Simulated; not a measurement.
# SmBRh3, r2SCANh: a self-consistent calculation at fixed positions

Program: an electronic-structure code (development build), plane waves with its own PAW datasets. The cell is a known structure type with other elements put in, at an estimated volume. It was generated, and needn't be a real material.

## Input

Lengths are in Å, energies in eV and positions fractional. Keys for the starting density, mixing and convergence are left out.

```yaml
crystal:
  lattice:
    - [4.250976, 0.0, 0.0]
    - [0.0, 4.250976, 0.0]
    - [0.0, 0.0, 4.250976]
  atoms:
    - { symbol: Sm, position: [0.0, 0.0, 0.0] }
    - { symbol: B, position: [0.5, 0.5, 0.5] }
    - { symbol: Rh, position: [0.0, 0.5, 0.5] }
    - { symbol: Rh, position: [0.5, 0.0, 0.5] }
    - { symbol: Rh, position: [0.5, 0.5, 0.0] }
kpoints:
  mp_grid: { grid: [3, 3, 3], shift: [0, 0, 0] }
magnetization:
  spin_polarized: false
scf:
  occupations: { method: cold, width: 0.0748 }
hamiltonian:
  pseudopotentials: { kind: paw }
  xc: r2scanh
basis:
  ecutwfc: 500
```

## Result

The hybrid ran on the mesh above. Its free energy and density were then corrected to a 4×4×4 mesh, by adding the change that an r2SCAN run showed between the two meshes.

- Free energy: -27655.4076 eV per cell, -5531.0815 eV per atom (its zero depends on the PAW datasets)
- Valence electrons: 70
- Spin: not polarised

Electrons near each atom are the smooth valence density's integral over a sphere (radii in Å: Sm 1.40, B 1.15, Rh 1.40). The spheres may overlap, only waves up to 11 Å⁻¹ are summed, and the values aren't ionic charges.

| Atom | Electrons |
|---|---|
| Sm 1 | 13.76 |
| B 2 | 3.25 |
| Rh 3 | 16.43 |
| Rh 4 | 16.43 |
| Rh 5 | 16.43 |

Long-wave Fourier components of the smooth valence density, as its integral over the cell times exp(-iG·r), in electrons:

| h k l | d, Å | Re | Im |
|---|---|---|---|
| 0 0 1 | 4.251 | -4.02 | 0.00 |
| 0 1 0 | 4.251 | -4.03 | 0.00 |
| 1 0 0 | 4.251 | -4.02 | 0.00 |
| 0 1 1 | 3.006 | -0.79 | 0.00 |
| 0 1 -1 | 3.006 | -0.79 | 0.00 |
| 1 0 1 | 3.006 | -0.79 | 0.00 |
| 1 0 -1 | 3.006 | -0.79 | 0.00 |
| 1 1 0 | 3.006 | -0.80 | 0.00 |
| 1 -1 0 | 3.006 | -0.80 | 0.00 |
| 1 1 1 | 2.454 | 32.3 | 0.00 |
| 1 1 -1 | 2.454 | 32.3 | 0.00 |
| 1 -1 1 | 2.454 | 32.3 | 0.00 |
| 1 -1 -1 | 2.454 | 32.3 | 0.00 |
| 0 0 2 | 2.126 | 28.0 | 0.00 |

This state isn't known to be the ground state.
